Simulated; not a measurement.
# Bi2S2FeSe, r2SCAN: a self-consistent calculation at fixed positions

Program: an electronic-structure code (development build), plane waves with its own PAW datasets. The cell is a crystal's, with a point defect. It was generated, and needn't be a real material.

## Input

Lengths are in Å, energies in eV and positions fractional. Keys for the starting density, mixing and convergence are left out.

```yaml
crystal:
  lattice:
    - [4.031882, -0.024679, -0.005202]
    - [-2.037314, 3.483054, 0.009313]
    - [-2.035144, 1.187239, 9.35922]
  atoms:
    - { symbol: Bi, position: [0.416497, 0.636203, 0.215401] }
    - { symbol: Bi, position: [0.645585, 0.455504, 0.795039] }
    - { symbol: S, position: [0.234676, 0.823489, 0.613304] }
    - { symbol: S, position: [0.735226, 0.103801, 0.351517] }
    - { symbol: Fe, position: [0.009787, 0.115308, 0.020666] }
    - { symbol: Se, position: [0.632858, 0.71074, 0.510106] }
kpoints:
  mp_grid: { grid: [5, 5, 2], shift: [0.0, 0.0, 0.0] }
magnetization:
  spin_polarized: false
scf:
  occupations: { method: fermi_dirac, width: 0.0189 }
  lower_state_search: "off"
hamiltonian:
  pseudopotentials: { kind: paw }
  xc: r2scan
basis:
  ecutwfc: 500
```

## Result

- Free energy: -36588.1793 eV per cell, -6098.0299 eV per atom (its zero depends on the PAW datasets)
- Energy extrapolated to zero smearing: -36588.1741 eV per cell
- Valence electrons: 74
- k-points at the start of the run: 26
- Spin: not polarised

Electrons near each atom are the smooth valence density's integral over a sphere (radii in Å: Bi 1.40, S 1.32, Fe 1.40, Se 1.40). The spheres may overlap, only waves up to 11 Å⁻¹ are summed, and the values aren't ionic charges.

| Atom | Electrons |
|---|---|
| Bi 1 | 13.10 |
| Bi 2 | 12.78 |
| S 3 | 5.50 |
| S 4 | 6.15 |
| Fe 5 | 15.15 |
| Se 6 | 15.85 |

Long-wave Fourier components of the smooth valence density, as its integral over the cell times exp(-iG·r), in electrons:

| h k l | d, Å | Re | Im |
|---|---|---|---|
| 0 0 1 | 9.354 | -0.46 | -2.06 |
| 0 0 2 | 4.677 | 6.41 | -4.07 |
| 1 -1 -1 | 3.480 | -16.5 | 0.68 |
| 0 1 0 | 3.443 | -4.27 | 8.42 |
| 1 0 0 | 3.442 | -8.85 | 10.5 |
| 1 -1 0 | 3.397 | 20.1 | 14.1 |
| 0 1 1 | 3.372 | 9.55 | -24.3 |
| 1 0 -1 | 3.367 | 23.8 | -8.40 |
| 1 -1 -2 | 3.141 | 8.29 | 12.5 |
| 0 0 3 | 3.118 | -7.14 | 0.19 |
| 1 0 1 | 3.108 | 9.23 | -6.89 |
| 0 1 -1 | 3.106 | 2.23 | -13.9 |
| 1 -1 1 | 2.967 | 20.5 | 2.13 |
| 0 1 2 | 2.957 | 22.8 | -2.51 |

This state isn't known to be the ground state.
